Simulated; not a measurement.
# Cu2F4, PBE: a self-consistent calculation at fixed positions

Program: an electronic-structure code (development build), plane waves with its own PAW datasets. The cell is strained, with displaced atoms. It was generated, and needn't be a real material.

## Input

Lengths are in Å, energies in eV and positions fractional. Keys for the starting density, mixing and convergence are left out.

```yaml
crystal:
  lattice:
    - [3.298494, 0.089758, -0.026863]
    - [0.123936, 4.561342, -0.051718]
    - [0.499571, -0.037356, 4.645954]
  atoms:
    - { symbol: Cu, position: [0.023687, 0.97309, 0.96897], spin: 1, spin_axis: [1.0, 0.0, 0.0] }
    - { symbol: Cu, position: [0.478781, 0.507614, 0.481168], spin: 1, spin_axis: [-0.5, 0.86602, 0.0] }
    - { symbol: F, position: [0.958211, 0.293833, 0.30075] }
    - { symbol: F, position: [0.494771, 0.785909, 0.195222] }
    - { symbol: F, position: [0.054971, 0.699243, 0.701268] }
    - { symbol: F, position: [0.476942, 0.226639, 0.791095] }
kpoints:
  mp_grid: { grid: [6, 4, 4], shift: [0.0, 0.5, 0.5] }
magnetization:
  noncollinear: true
  spin_orbit: false
scf:
  occupations: { method: fermi_dirac, width: 0.0831 }
hamiltonian:
  pseudopotentials: { kind: paw }
  xc: pbe
basis:
  ecutwfc: 420
```

## Result

- Free energy: -16481.2334 eV per cell, -2746.8722 eV per atom (its zero depends on the PAW datasets)
- Energy extrapolated to zero smearing: -16481.2126 eV per cell
- Valence electrons: 66
- k-points at the start of the run: 48
- Spin: spinor wavefunctions
- Total spin moment of the cell: about (0.0, 0.0, 0.0) μB

Electrons near each atom are the smooth valence density's integral over a sphere (radii in Å: Cu 1.40, F 0.96). The spheres may overlap, only waves up to 11 Å⁻¹ are summed, and the values aren't ionic charges. The spin moments are the program's own, under a smooth weight round each atom that overlaps its neighbours', so an atom can show some of a neighbour's spin and they needn't add up to the total.

| Atom | Electrons | Spin moment (x, y, z), μB |
|---|---|---|
| Cu 1 | 18.81 | 0.50, -0.31, 0.00 |
| Cu 2 | 19.15 | -0.49, 0.30, 0.00 |
| F 3 | 6.69 | -0.03, 0.01, 0.00 |
| F 4 | 6.72 | -0.03, 0.02, 0.00 |
| F 5 | 6.79 | 0.03, -0.02, 0.00 |
| F 6 | 6.68 | -0.02, 0.01, 0.00 |

Long-wave Fourier components of the smooth valence density, as its integral over the cell times exp(-iG·r), in electrons:

| h k l | d, Å | Re | Im |
|---|---|---|---|
| 0 0 1 | 4.649 | -0.33 | 1.42 |
| 0 1 0 | 4.556 | -1.58 | 3.33 |
| 0 1 -1 | 3.290 | 30.9 | -1.71 |
| 1 0 0 | 3.279 | -0.51 | -5.65 |
| 0 1 1 | 3.219 | 30.5 | 6.24 |
| 1 0 1 | 2.815 | 24.9 | 3.78 |
| 1 1 0 | 2.735 | 25.1 | 1.32 |
| 1 -1 0 | 2.593 | 19.1 | -1.58 |
| 1 0 -1 | 2.562 | 16.8 | -4.28 |
| 1 1 1 | 2.433 | -18.5 | -0.46 |
| 1 -1 1 | 2.358 | 17.7 | -4.51 |
| 0 0 2 | 2.325 | 9.03 | 7.23 |
| 1 1 -1 | 2.288 | 16.2 | -1.83 |
| 0 2 0 | 2.278 | 8.39 | 3.29 |

This state isn't known to be the ground state.
